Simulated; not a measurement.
# Mo2Ta2N2, PBE +U with spin-orbit coupling: a self-consistent calculation at fixed positions

Program: an electronic-structure code (development build), plane waves with its own PAW datasets. The cell matches entry 1525430 of the Crystallography Open Database, at 1.041 times its volume per atom.

## Input

Lengths are in Å, energies in eV and positions fractional. Keys for the starting density, mixing and convergence are left out.

```yaml
crystal:
  lattice:
    - [3.122664, 0.0, 0.0]
    - [0.0, 3.122664, 0.0]
    - [0.0, 0.0, 7.905478]
  atoms:
    - { symbol: Mo, position: [0.0, 0.5, 0.9], spin: 2, spin_axis: [0.0, 0.0, 1.0] }
    - { symbol: Mo, position: [0.5, 0.0, 0.1], spin: 2, spin_axis: [0.0, 0.0, 1.0] }
    - { symbol: Ta, position: [0.0, 0.5, 0.335] }
    - { symbol: Ta, position: [0.5, 0.0, 0.665] }
    - { symbol: "N", position: [0.0, 0.5, 0.617] }
    - { symbol: "N", position: [0.5, 0.0, 0.383] }
kpoints:
  mp_grid: { grid: [6, 6, 3], shift: [0.0, 0.0, 0.5] }
magnetization:
  noncollinear: true
  spin_orbit: true
scf:
  occupations: { method: methfessel_paxton, width: 0.1876 }
hamiltonian:
  pseudopotentials: { kind: paw_fr }
  xc: pbe
  hubbard:
    projectors: all-electron-ortho-atomic
    sites: [{ species: Mo, l: d, u_eff: 1.79 }]
basis:
  ecutwfc: 420
```

## Result

- Free energy: -30592.1033 eV per cell, -5098.6839 eV per atom (its zero depends on the PAW datasets)
- Energy extrapolated to zero smearing: -30592.1020 eV per cell
- Valence electrons: 64
- k-points at the start of the run: 20
- Spin: spinor wavefunctions, with every site's spin moment under 0.01 μB

Electrons near each atom are the smooth valence density's integral over a sphere (radii in Å: Mo 1.40, Ta 1.40, N 1.02). The spheres may overlap, only waves up to 11 Å⁻¹ are summed, and the values aren't ionic charges.

| Atom | Electrons |
|---|---|
| Mo 1 | 12.87 |
| Mo 2 | 12.87 |
| Ta 3 | 11.39 |
| Ta 4 | 11.39 |
| N 5 | 5.03 |
| N 6 | 5.03 |

Eigenvalues of the Hubbard occupation matrices (spin and orbital together):

- Mo 1 4d: 0.37 0.37 0.44 0.44 0.57 0.57 0.62 0.62 0.63 0.63
- Mo 2 4d: 0.37 0.37 0.44 0.44 0.57 0.57 0.62 0.62 0.63 0.63

Long-wave Fourier components of the smooth valence density, as its integral over the cell times exp(-iG·r), in electrons:

| h k l | d, Å | Re | Im |
|---|---|---|---|
| 0 0 1 | 7.905 | 1.89 | 0.00 |
| 0 0 2 | 3.953 | -1.37 | 0.00 |
| 0 1 1 | 2.904 | 0.00 | -2.28 |
| 0 1 -1 | 2.904 | 0.00 | 2.28 |
| 1 0 1 | 2.904 | 0.00 | 2.28 |
| 1 0 -1 | 2.904 | 0.00 | -2.28 |
| 0 0 3 | 2.635 | 10.3 | 0.00 |
| 0 1 2 | 2.450 | 0.00 | -14.5 |
| 0 1 -2 | 2.450 | 0.00 | 14.5 |
| 1 0 2 | 2.450 | 0.00 | 14.5 |
| 1 0 -2 | 2.450 | 0.00 | -14.5 |
| 1 1 0 | 2.208 | -23.4 | 0.00 |
| 1 -1 0 | 2.208 | -23.4 | 0.00 |
| 1 1 1 | 2.127 | -0.35 | 0.00 |

This state isn't known to be the ground state.
